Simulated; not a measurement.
# Cl2N2Zr2, r2SCAN: a self-consistent calculation at fixed positions

Program: an electronic-structure code (development build), plane waves with its own PAW datasets. The cell is strained, with displaced atoms. It was generated, and needn't be a real material.

## Input

Lengths are in Å, energies in eV and positions fractional. Keys for the starting density, mixing and convergence are left out.

```yaml
crystal:
  lattice:
    - [1.649309, 3.111724, 0.016137]
    - [-1.829093, 3.215523, -0.021557]
    - [0.156403, -2.117092, 8.669547]
  atoms:
    - { symbol: Cl, position: [0.407167, 0.375209, 0.158951] }
    - { symbol: Cl, position: [0.638007, 0.588452, 0.842286] }
    - { symbol: "N", position: [0.22355, 0.167371, 0.610707] }
    - { symbol: "N", position: [0.787165, 0.80792, 0.391129] }
    - { symbol: Zr, position: [0.065195, 0.136976, 0.359743] }
    - { symbol: Zr, position: [0.878905, 0.868159, 0.626345] }
kpoints:
  mp_grid: { grid: [6, 6, 2], shift: [0.5, 0.0, 0.5] }
magnetization:
  spin_polarized: false
scf:
  occupations: { method: fermi_dirac }
  lower_state_search: "off"
hamiltonian:
  pseudopotentials: { kind: paw }
  xc: r2scan
basis:
  ecutwfc: 500
```

## Result

- Free energy: -11337.7616 eV per cell, -1889.6269 eV per atom (its zero depends on the PAW datasets)
- Energy extrapolated to zero smearing: -11337.7616 eV per cell
- Valence electrons: 48
- k-points at the start of the run: 36
- Spin: not polarised

Electrons near each atom are the smooth valence density's integral over a sphere (radii in Å: Cl 1.28, N 1.02, Zr 1.40). The spheres may overlap, only waves up to 11 Å⁻¹ are summed, and the values aren't ionic charges.

| Atom | Electrons |
|---|---|
| Cl 1 | 6.32 |
| Cl 2 | 6.27 |
| N 3 | 5.20 |
| N 4 | 5.23 |
| Zr 5 | 10.49 |
| Zr 6 | 10.66 |

Long-wave Fourier components of the smooth valence density, as the integral over the cell of the density times exp(-iG·r), in electrons:

| h k l | d, Å | Re | Im |
|---|---|---|---|
| 0 0 1 | 8.666 | -14.7 | -0.56 |
| 0 0 2 | 4.333 | -4.12 | -0.09 |
| 1 1 -1 | 3.137 | 4.20 | 1.11 |
| 0 1 0 | 3.092 | 5.52 | -0.52 |
| 1 1 0 | 3.070 | -2.90 | -0.02 |
| 0 1 -1 | 3.049 | -4.58 | -0.56 |
| 1 0 0 | 2.959 | 5.83 | 2.39 |
| 0 0 3 | 2.889 | 5.68 | 1.27 |
| 1 0 -1 | 2.886 | -6.13 | -0.20 |
| 1 1 -2 | 2.842 | -14.4 | -0.52 |
| 0 1 1 | 2.792 | -15.2 | -0.84 |
| 1 0 1 | 2.722 | -12.6 | -1.47 |
| 0 1 -2 | 2.700 | 3.28 | 2.12 |
| 1 1 1 | 2.699 | 3.71 | -1.69 |

This state isn't known to be the ground state.
